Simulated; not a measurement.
# TbB2Co3Li4Cl4, PBE: a self-consistent calculation at fixed positions

Program: an electronic-structure code (development build), plane waves with its own PAW datasets. The cell is a stack of two films. It was generated, and needn't be a real material.

## Input

Lengths are in Å, energies in eV and positions fractional. Keys for the starting density, mixing and convergence are left out.

```yaml
crystal:
  lattice:
    - [3.356833, -0.008773, 0.005354]
    - [-0.050479, 8.850853, 0.01555]
    - [0.012377, 0.013701, 7.73061]
  atoms:
    - { symbol: Tb, position: [0.796475, 0.383004, 0.077759] }
    - { symbol: B, position: [0.829205, 0.041735, 0.076519] }
    - { symbol: B, position: [0.808886, 0.713156, 0.070709] }
    - { symbol: Co, position: [0.32109, 0.12992, 0.225875] }
    - { symbol: Co, position: [0.30082, 0.629485, 0.221704] }
    - { symbol: Co, position: [0.321636, 0.874927, 0.075845] }
    - { symbol: Li, position: [0.714985, 0.74934, 0.791888] }
    - { symbol: Li, position: [0.21456, 0.002206, 0.485463] }
    - { symbol: Li, position: [0.724715, 0.498099, 0.481392] }
    - { symbol: Li, position: [0.196142, 0.24634, 0.793194] }
    - { symbol: Cl, position: [0.704454, 0.204678, 0.527723] }
    - { symbol: Cl, position: [0.189158, 0.954723, 0.841694] }
    - { symbol: Cl, position: [0.7152, 0.786363, 0.426985] }
    - { symbol: Cl, position: [0.20852, 0.534433, 0.7471] }
kpoints:
  mp_grid: { grid: [5, 2, 3], shift: [0.5, 0.0, 0.5] }
magnetization:
  spin_polarized: false
scf:
  occupations: { method: fermi_dirac }
  lower_state_search: "off"
hamiltonian:
  pseudopotentials: { kind: paw }
  xc: pbe
basis:
  ecutwfc: 420
```

## Result

- Free energy: -30769.9873 eV per cell, -2197.8562 eV per atom (its zero depends on the PAW datasets)
- Energy extrapolated to zero smearing: -30769.4436 eV per cell
- Valence electrons: 116
- k-points at the start of the run: 16
- Spin: not polarised

Electrons near each atom are the smooth valence density's integral over a sphere (radii in Å: Tb 1.40, B 1.15, Co 1.39, Li 1.40, Cl 1.28). The spheres may overlap, only waves up to 11 Å⁻¹ are summed, and the values aren't ionic charges.

| Atom | Electrons |
|---|---|
| Tb 1 | 16.89 |
| B 2 | 2.51 |
| B 3 | 2.57 |
| Co 4 | 16.51 |
| Co 5 | 16.58 |
| Co 6 | 17.23 |
| Li 7 | 2.82 |
| Li 8 | 2.76 |
| Li 9 | 2.58 |
| Li 10 | 2.58 |
| Cl 11 | 6.22 |
| Cl 12 | 6.49 |
| Cl 13 | 6.22 |
| Cl 14 | 6.23 |

Long-wave Fourier components of the smooth valence density, as its integral over the cell times exp(-iG·r), in electrons:

| h k l | d, Å | Re | Im |
|---|---|---|---|
| 0 1 0 | 8.851 | 3.64 | 4.94 |
| 0 0 1 | 7.731 | 27.3 | -35.4 |
| 0 1 1 | 5.833 | 2.19 | 1.94 |
| 0 1 -1 | 5.812 | -0.59 | 4.82 |
| 0 2 0 | 4.425 | -0.25 | -2.12 |
| 0 0 2 | 3.865 | -7.32 | -26.1 |
| 0 2 1 | 3.846 | -9.11 | 25.1 |
| 0 2 -1 | 3.835 | 19.3 | 15.1 |
| 0 1 2 | 3.547 | 0.94 | 2.79 |
| 0 1 -2 | 3.538 | 8.77 | -4.97 |
| 1 0 0 | 3.357 | -9.92 | -21.5 |
| 1 -1 0 | 3.147 | -19.8 | -11.9 |
| 1 1 0 | 3.130 | 6.90 | -22.0 |
| 1 0 1 | 3.083 | -15.0 | 1.90 |

This state isn't known to be the ground state.
